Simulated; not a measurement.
# F6SnFe, PBEsol with spin-orbit coupling: a self-consistent calculation at fixed positions

Program: an electronic-structure code (development build), plane waves with its own PAW datasets. The cell is a known structure type with other elements put in, at an estimated volume. It was generated, and needn't be a real material.

## Input

Lengths are in Å, energies in eV and positions fractional. Keys for the starting density, mixing and convergence are left out.

```yaml
crystal:
  lattice:
    - [2.98268007, 1.49378518, 4.23412792]
    - [-2.24571109, 4.53787751, 0.0]
    - [-2.47521425, 1.49378518, 4.23412792]
  atoms:
    - { symbol: F, position: [0.748, 0.247, 0.123] }
    - { symbol: F, position: [0.252, 0.753, 0.877] }
    - { symbol: F, position: [0.737, 0.61, 0.529] }
    - { symbol: F, position: [0.263, 0.39, 0.471] }
    - { symbol: Sn, position: [0.5, 0.5, 0.0] }
    - { symbol: Fe, position: [0.0, 0.0, 0.0], spin: 4, spin_axis: [0.77456, 0.4441, -0.45038] }
    - { symbol: F, position: [0.25, 0.133, 0.114] }
    - { symbol: F, position: [0.75, 0.867, 0.886] }
kpoints:
  mp_grid: { grid: [4, 4, 5], shift: [0.0, 0.0, 0.5] }
magnetization:
  noncollinear: true
  spin_orbit: true
scf:
  occupations: { method: fermi_dirac }
hamiltonian:
  pseudopotentials: { kind: paw_fr }
  xc: pbesol
basis:
  ecutwfc: 420
```

## Result

- Free energy: -15204.4450 eV per cell, -1900.5556 eV per atom (its zero depends on the PAW datasets)
- Energy extrapolated to zero smearing: -15204.3732 eV per cell
- Valence electrons: 72
- k-points at the start of the run: 42
- Spin: spinor wavefunctions
- Total spin moment of the cell: about (3.1, 0.9, 2.4) μB

Electrons near each atom are the smooth valence density's integral over a sphere (radii in Å: F 0.96, Sn 1.40, Fe 1.40). The spheres may overlap, only waves up to 11 Å⁻¹ are summed, and the values aren't ionic charges. The spin moments are the program's own, under a smooth weight round each atom that overlaps its neighbours', so an atom can show some of a neighbour's spin and they needn't add up to the total.

| Atom | Electrons | Spin moment (x, y, z), μB |
|---|---|---|
| F 1 | 6.77 | 0.17, 0.05, 0.13 |
| F 2 | 6.77 | 0.17, 0.05, 0.13 |
| F 3 | 6.75 | 0.08, 0.02, 0.06 |
| F 4 | 6.75 | 0.08, 0.02, 0.06 |
| Sn 5 | 13.21 | 0.02, 0.01, 0.02 |
| Fe 6 | 15.84 | 2.68, 0.77, 2.05 |
| F 7 | 6.77 | 0.18, 0.05, 0.13 |
| F 8 | 6.77 | 0.18, 0.05, 0.13 |

Long-wave Fourier components of the smooth valence density, as its integral over the cell times exp(-iG·r), in electrons:

| h k l | d, Å | Re | Im |
|---|---|---|---|
| 1 0 0 | 4.591 | 1.77 | 0.00 |
| 0 1 0 | 4.279 | 1.98 | 0.00 |
| 1 0 1 | 4.234 | 2.18 | 0.00 |
| 0 1 1 | 4.176 | 2.77 | 0.00 |
| 0 0 1 | 3.842 | 27.9 | 0.00 |
| 1 1 1 | 3.684 | 27.0 | 0.00 |
| 1 -1 0 | 3.682 | 26.8 | 0.00 |
| 1 1 0 | 2.770 | 15.0 | 0.00 |
| 1 -1 -1 | 2.713 | 12.5 | 0.00 |
| 2 0 1 | 2.685 | 12.9 | 0.00 |
| 1 -1 1 | 2.607 | 6.02 | 0.00 |
| 1 1 2 | 2.561 | 2.08 | 0.00 |
| 0 2 1 | 2.531 | 2.66 | 0.00 |
| 1 0 -1 | 2.393 | 5.28 | 0.00 |

This state isn't known to be the ground state.
